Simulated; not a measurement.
# Si2ErPd2, PBE: a self-consistent calculation at fixed positions

Program: an electronic-structure code (development build), plane waves with its own PAW datasets. The cell is strained, with displaced atoms. It was generated, and needn't be a real material.

## Input

Lengths are in Å, energies in eV and positions fractional. Keys for the starting density, mixing and convergence are left out.

```yaml
crystal:
  lattice:
    - [-0.081001, 3.973542, -0.135812]
    - [4.241968, -0.081001, 0.088173]
    - [1.973785, 2.110615, -4.966594]
  atoms:
    - { symbol: Si, position: [0.415726, 0.420035, 0.20357] }
    - { symbol: Si, position: [0.656417, 0.564778, 0.799997] }
    - { symbol: Er, position: [0.071394, 0.977372, 0.979284] }
    - { symbol: Pd, position: [0.717145, 0.276851, 0.488084] }
    - { symbol: Pd, position: [0.24413, 0.727478, 0.521549] }
kpoints:
  mp_grid: { grid: [5, 5, 4], shift: [0.5, 0.5, 0.5] }
magnetization:
  spin_polarized: false
scf:
  occupations: { method: fermi_dirac }
  lower_state_search: "off"
hamiltonian:
  pseudopotentials: { kind: paw }
  xc: pbe
basis:
  ecutwfc: 420
```

## Result

- Free energy: -27306.1392 eV per cell, -5461.2278 eV per atom (its zero depends on the PAW datasets)
- Energy extrapolated to zero smearing: -27305.8444 eV per cell
- Valence electrons: 66
- k-points at the start of the run: 50
- Spin: not polarised

Electrons near each atom are the smooth valence density's integral over a sphere (radii in Å: Si 1.40, Er 1.40, Pd 1.40). The spheres may overlap, only waves up to 11 Å⁻¹ are summed, and the values aren't ionic charges.

| Atom | Electrons |
|---|---|
| Si 1 | 3.97 |
| Si 2 | 4.15 |
| Er 3 | 20.06 |
| Pd 4 | 17.55 |
| Pd 5 | 17.58 |

Long-wave Fourier components of the smooth valence density, as the integral over the cell of the density times exp(-iG·r), in electrons:

| h k l | d, Å | Re | Im |
|---|---|---|---|
| 0 0 1 | 4.931 | -10.3 | 3.30 |
| 0 1 0 | 3.951 | 8.86 | 2.30 |
| 0 1 1 | 3.837 | 14.8 | 4.34 |
| 1 0 1 | 3.766 | 17.7 | -3.96 |
| 1 0 0 | 3.597 | 9.95 | -6.74 |
| 1 -1 0 | 2.950 | -8.23 | -11.6 |
| 1 1 1 | 2.842 | -6.59 | -4.59 |
| 0 1 -1 | 2.650 | 18.8 | 0.26 |
| 1 -1 1 | 2.623 | 32.0 | -4.04 |
| 1 0 2 | 2.617 | 7.11 | -2.89 |
| 0 1 2 | 2.548 | 13.5 | 4.99 |
| 1 1 2 | 2.485 | 32.2 | 0.30 |
| 0 0 2 | 2.466 | 30.4 | 2.08 |
| 1 0 -1 | 2.452 | 10.3 | -7.02 |

This state isn't known to be the ground state. Spin polarisation was switched off, and a magnetic state may lie much lower.
